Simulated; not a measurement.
# LiRhCr6, PBE: a self-consistent calculation at fixed positions

Program: an electronic-structure code (development build), plane waves with its own PAW datasets. The cell is disordered. It was generated, and needn't be a real material.

## Input

Lengths are in Å, energies in eV and positions fractional. Keys for the starting density, mixing and convergence are left out.

```yaml
crystal:
  lattice:
    - [4.535073, 0.211169, -1.497468]
    - [-0.599543, 5.919864, -0.059574]
    - [-0.469144, -0.647312, 4.404245]
  atoms:
    - { symbol: Li, position: [0.820349, 0.301886, 0.575456] }
    - { symbol: Rh, position: [0.754713, 0.422235, 0.070126] }
    - { symbol: Cr, position: [0.296803, 0.443343, 0.548556] }
    - { symbol: Cr, position: [0.635996, 0.945678, 0.04327] }
    - { symbol: Cr, position: [0.232148, 0.189872, 0.034048] }
    - { symbol: Cr, position: [0.659117, 0.710698, 0.46444] }
    - { symbol: Cr, position: [0.173953, 0.845969, 0.502254] }
    - { symbol: Cr, position: [0.151684, 0.667255, 0.958948] }
kpoints:
  mp_grid: { grid: [4, 3, 5], shift: [0.0, 0.5, 0.5] }
magnetization:
  spin_polarized: false
scf:
  occupations: { method: fermi_dirac }
  lower_state_search: "off"
hamiltonian:
  pseudopotentials: { kind: paw }
  xc: pbe
basis:
  ecutwfc: 420
```

## Result

- Free energy: -26868.2064 eV per cell, -3358.5258 eV per atom (its zero depends on the PAW datasets)
- Energy extrapolated to zero smearing: -26867.9846 eV per cell
- Valence electrons: 104
- k-points at the start of the run: 31
- Spin: not polarised

Electrons near each atom are the smooth valence density's integral over a sphere (radii in Å: Li 1.40, Rh 1.40, Cr 1.40). The spheres may overlap, only waves up to 11 Å⁻¹ are summed, and the values aren't ionic charges.

| Atom | Electrons |
|---|---|
| Li 1 | 3.55 |
| Rh 2 | 16.38 |
| Cr 3 | 13.60 |
| Cr 4 | 13.35 |
| Cr 5 | 13.26 |
| Cr 6 | 13.65 |
| Cr 7 | 13.57 |
| Cr 8 | 13.62 |

Long-wave Fourier components of the smooth valence density, as its integral over the cell times exp(-iG·r), in electrons:

| h k l | d, Å | Re | Im |
|---|---|---|---|
| 0 1 0 | 5.847 | -11.5 | 11.9 |
| 1 0 0 | 4.320 | -2.47 | -7.86 |
| 0 0 1 | 4.008 | 9.47 | -5.95 |
| 1 0 -1 | 3.874 | -8.35 | 5.18 |
| 1 -1 0 | 3.692 | -1.15 | -2.03 |
| 0 1 -1 | 3.623 | 6.78 | -13.0 |
| 1 1 -1 | 3.333 | -1.90 | -5.69 |
| 1 1 0 | 3.292 | -4.26 | -1.04 |
| 1 -1 -1 | 3.135 | -13.2 | -3.09 |
| 0 1 1 | 3.060 | 3.19 | -16.8 |
| 0 2 0 | 2.923 | -4.42 | 11.6 |
| 0 2 -1 | 2.594 | 4.09 | -9.76 |
| 1 -2 0 | 2.568 | 1.58 | 12.1 |
| 1 0 1 | 2.462 | 11.2 | 9.10 |

This state isn't known to be the ground state.
